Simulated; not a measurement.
# In4Eu2, PBE: a self-consistent calculation at fixed positions

Program: an electronic-structure code (development build), plane waves with its own PAW datasets. The cell is a known structure type with other elements put in, then strained and with its atoms displaced. It was generated, and needn't be a real material.

## Input

Lengths are in Å, energies in eV and positions fractional. Keys for the starting density, mixing and convergence are left out.

```yaml
crystal:
  lattice:
    - [-0.051675, 4.942857, -0.037199]
    - [7.70313, -2.550358, -0.023518]
    - [0.028079, 0.037879, -4.885191]
  atoms:
    - { symbol: In, position: [0.036306, 0.001798, 0.977598] }
    - { symbol: In, position: [0.216668, 0.356301, 0.475841] }
    - { symbol: In, position: [0.801657, 0.639103, 0.479661] }
    - { symbol: Eu, position: [0.319822, 0.682613, 0.010037] }
    - { symbol: Eu, position: [0.636619, 0.287314, 0.008906] }
    - { symbol: In, position: [0.473949, 0.997844, 0.525332] }
kpoints:
  mp_grid: { grid: [4, 3, 4], shift: [0.0, 0.0, 0.0] }
magnetization:
  spin_polarized: false
scf:
  occupations: { method: fermi_dirac }
  lower_state_search: "off"
hamiltonian:
  pseudopotentials: { kind: paw }
  xc: pbe
basis:
  ecutwfc: 420
```

## Result

- Free energy: -39912.9885 eV per cell, -6652.1647 eV per atom (its zero depends on the PAW datasets)
- Energy extrapolated to zero smearing: -39912.0937 eV per cell
- Valence electrons: 86
- k-points at the start of the run: 26
- Spin: not polarised

Electrons near each atom are the smooth valence density's integral over a sphere (radii in Å: In 1.40, Eu 1.40). The spheres may overlap, only waves up to 11 Å⁻¹ are summed, and the values aren't ionic charges.

| Atom | Electrons |
|---|---|
| In 1 | 11.39 |
| In 2 | 11.40 |
| In 3 | 11.39 |
| Eu 4 | 14.69 |
| Eu 5 | 14.72 |
| In 6 | 11.40 |

Long-wave Fourier components of the smooth valence density, as its integral over the cell times exp(-iG·r), in electrons:

| h k l | d, Å | Re | Im |
|---|---|---|---|
| 0 1 0 | 7.676 | -1.08 | -1.12 |
| 0 0 1 | 4.885 | 5.93 | -1.40 |
| 1 -1 0 | 4.733 | -4.35 | -5.26 |
| 1 0 0 | 4.676 | -8.77 | -6.18 |
| 0 1 1 | 4.143 | 4.00 | 4.16 |
| 0 1 -1 | 4.100 | 4.32 | -5.81 |
| 0 2 0 | 3.838 | -3.60 | -3.53 |
| 1 -2 0 | 3.592 | 3.31 | -2.52 |
| 1 1 0 | 3.518 | 4.66 | 2.03 |
| 1 -1 1 | 3.418 | -5.92 | -1.17 |
| 1 0 1 | 3.409 | 0.47 | -2.01 |
| 1 -1 -1 | 3.380 | -6.93 | 0.35 |
| 1 0 -1 | 3.347 | 0.28 | -1.77 |
| 0 2 1 | 3.035 | -12.0 | 0.41 |

This state isn't known to be the ground state.
